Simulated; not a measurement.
# Cu12As4, PBE: a self-consistent calculation at fixed positions

Program: an electronic-structure code (development build), plane waves with its own PAW datasets. The cell is a slab in vacuum. It was generated, and needn't be a real material.

## Input

Lengths are in Å, energies in eV and positions fractional. Keys for the starting density, mixing and convergence are left out.

```yaml
crystal:
  lattice:
    - [5.84514, 0.0, 0.0]
    - [-0.034238, 4.123194, 0.0]
    - [0.0, 0.0, 22.59141822]
  atoms:
    - { symbol: Cu, position: [0.481951, 0.22157, 0.35702679] }
    - { symbol: Cu, position: [0.965071, 0.755817, 0.46160032] }
    - { symbol: Cu, position: [0.522702, 0.345489, 0.54215006] }
    - { symbol: Cu, position: [0.009119, 0.719036, 0.62204926] }
    - { symbol: Cu, position: [0.002056, 0.210209, 0.36429916] }
    - { symbol: Cu, position: [0.498148, 0.726394, 0.4627681] }
    - { symbol: Cu, position: [0.98525, 0.221497, 0.54284415] }
    - { symbol: Cu, position: [0.499308, 0.739406, 0.63797685] }
    - { symbol: Cu, position: [0.225509, 0.681138, 0.36389302] }
    - { symbol: Cu, position: [0.767407, 0.243055, 0.45029496] }
    - { symbol: Cu, position: [0.226524, 0.76822, 0.54585246] }
    - { symbol: Cu, position: [0.772639, 0.275475, 0.64297321] }
    - { symbol: As, position: [0.740409, 0.748986, 0.36867076] }
    - { symbol: As, position: [0.281454, 0.22275, 0.44185748] }
    - { symbol: As, position: [0.764594, 0.770437, 0.54366799] }
    - { symbol: As, position: [0.233299, 0.258044, 0.62559791] }
kpoints:
  mp_grid: { grid: [3, 5, 1], shift: [0.5, 0.5, 0.0] }
magnetization:
  spin_polarized: false
scf:
  occupations: { method: fermi_dirac }
hamiltonian:
  pseudopotentials: { kind: paw }
  xc: pbe
basis:
  ecutwfc: 420
efield:
  axis: 3
  dipole_correction: true
```

## Result

- Free energy: -98920.4200 eV per cell, -6182.5262 eV per atom (its zero depends on the PAW datasets)
- Energy extrapolated to zero smearing: -98920.3527 eV per cell
- Valence electrons: 288
- k-points at the start of the run: 8
- Spin: not polarised

Electrons near each atom are the smooth valence density's integral over a sphere (radii in Å: Cu 1.40, As 1.40). The spheres may overlap, only waves up to 11 Å⁻¹ are summed, and the values aren't ionic charges.

| Atom | Electrons |
|---|---|
| Cu 1 | 18.70 |
| Cu 2 | 19.04 |
| Cu 3 | 18.90 |
| Cu 4 | 19.06 |
| Cu 5 | 18.71 |
| Cu 6 | 18.98 |
| Cu 7 | 19.06 |
| Cu 8 | 18.45 |
| Cu 9 | 18.56 |
| Cu 10 | 18.86 |
| Cu 11 | 19.00 |
| Cu 12 | 18.44 |
| As 13 | 14.17 |
| As 14 | 14.29 |
| As 15 | 14.73 |
| As 16 | 14.26 |

Long-wave Fourier components of the smooth valence density, as its integral over the cell times exp(-iG·r), in electrons:

| h k l | d, Å | Re | Im |
|---|---|---|---|
| 0 0 1 | 22.591 | -232 | -1.98 |
| 0 0 2 | 11.296 | 102 | 0.80 |
| 0 0 3 | 7.530 | 20.5 | 3.43 |
| 1 0 0 | 5.845 | 8.67 | 4.80 |
| 1 0 1 | 5.659 | -15.0 | -2.83 |
| 1 0 -1 | 5.659 | -1.63 | -7.08 |
| 0 0 4 | 5.648 | -67.8 | -7.24 |
| 1 0 2 | 5.191 | 11.5 | 1.43 |
| 1 0 -2 | 5.191 | 1.24 | 10.2 |
| 1 0 3 | 4.617 | 4.26 | -1.47 |
| 1 0 -3 | 4.617 | -6.86 | -14.3 |
| 0 0 5 | 4.518 | 34.1 | 6.91 |
| 0 1 0 | 4.123 | -9.49 | 2.09 |
| 1 0 4 | 4.061 | -23.7 | 3.04 |

This state isn't known to be the ground state.
